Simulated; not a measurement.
# Pt4Se8, r2SCAN: a self-consistent calculation at fixed positions

Program: an electronic-structure code (development build), plane waves with its own PAW datasets. The cell is disordered. It was generated, and needn't be a real material.

## Input

Lengths are in Å, energies in eV and positions fractional. Keys for the starting density, mixing and convergence are left out.

```yaml
crystal:
  lattice:
    - [5.742379, -1.252079, -0.687904]
    - [-1.006697, 7.603128, 0.548501]
    - [0.57156, -0.249204, 6.387976]
  atoms:
    - { symbol: Pt, position: [0.767876, 0.163838, 0.099185] }
    - { symbol: Pt, position: [0.413972, 0.214839, 0.528911] }
    - { symbol: Pt, position: [0.248604, 0.829907, 0.374392] }
    - { symbol: Pt, position: [0.196289, 0.061388, 0.015415] }
    - { symbol: Se, position: [0.552428, 0.410571, 0.920918] }
    - { symbol: Se, position: [0.929044, 0.32683, 0.611957] }
    - { symbol: Se, position: [0.232242, 0.423351, 0.224487] }
    - { symbol: Se, position: [0.772228, 0.955859, 0.490502] }
    - { symbol: Se, position: [0.405615, 0.578889, 0.602387] }
    - { symbol: Se, position: [0.290061, 0.723181, 0.955415] }
    - { symbol: Se, position: [0.789348, 0.533018, 0.29301] }
    - { symbol: Se, position: [0.89617, 0.67531, 0.691786] }
kpoints:
  mp_grid: { grid: [3, 3, 3], shift: [0.0, 0.0, 0.5] }
magnetization:
  spin_polarized: false
scf:
  occupations: { method: fermi_dirac }
  lower_state_search: "off"
hamiltonian:
  pseudopotentials: { kind: paw }
  xc: r2scan
basis:
  ecutwfc: 500
```

## Result

- Free energy: -93962.3651 eV per cell, -7830.1971 eV per atom (its zero depends on the PAW datasets)
- Energy extrapolated to zero smearing: -93962.2102 eV per cell
- Valence electrons: 200
- k-points at the start of the run: 14
- Spin: not polarised

Electrons near each atom are the smooth valence density's integral over a sphere (radii in Å: Pt 1.40, Se 1.40). The spheres may overlap, only waves up to 11 Å⁻¹ are summed, and the values aren't ionic charges.

| Atom | Electrons |
|---|---|
| Pt 1 | 16.58 |
| Pt 2 | 16.63 |
| Pt 3 | 16.65 |
| Pt 4 | 16.59 |
| Se 5 | 14.86 |
| Se 6 | 14.74 |
| Se 7 | 14.76 |
| Se 8 | 14.68 |
| Se 9 | 14.91 |
| Se 10 | 14.79 |
| Se 11 | 14.77 |
| Se 12 | 14.81 |

Long-wave Fourier components of the smooth valence density, as its integral over the cell times exp(-iG·r), in electrons:

| h k l | d, Å | Re | Im |
|---|---|---|---|
| 0 1 0 | 7.217 | -19.5 | -7.79 |
| 0 0 1 | 6.416 | -15.2 | -6.01 |
| 1 0 0 | 5.554 | -3.84 | -11.2 |
| 1 -1 0 | 5.389 | -6.55 | -10.4 |
| 0 1 1 | 4.830 | -2.57 | -19.2 |
| 0 1 -1 | 4.761 | 11.4 | -0.58 |
| 1 0 -1 | 4.231 | 3.90 | -8.61 |
| 1 -1 -1 | 4.179 | -6.72 | -16.4 |
| 1 0 1 | 4.169 | -9.38 | -16.9 |
| 1 -1 1 | 4.076 | 2.92 | 3.49 |
| 1 1 0 | 3.813 | 24.6 | 3.02 |
| 1 -2 0 | 3.655 | -9.85 | 12.3 |
| 0 2 0 | 3.609 | -0.44 | -6.27 |
| 1 1 -1 | 3.281 | 28.8 | -13.3 |

This state isn't known to be the ground state.
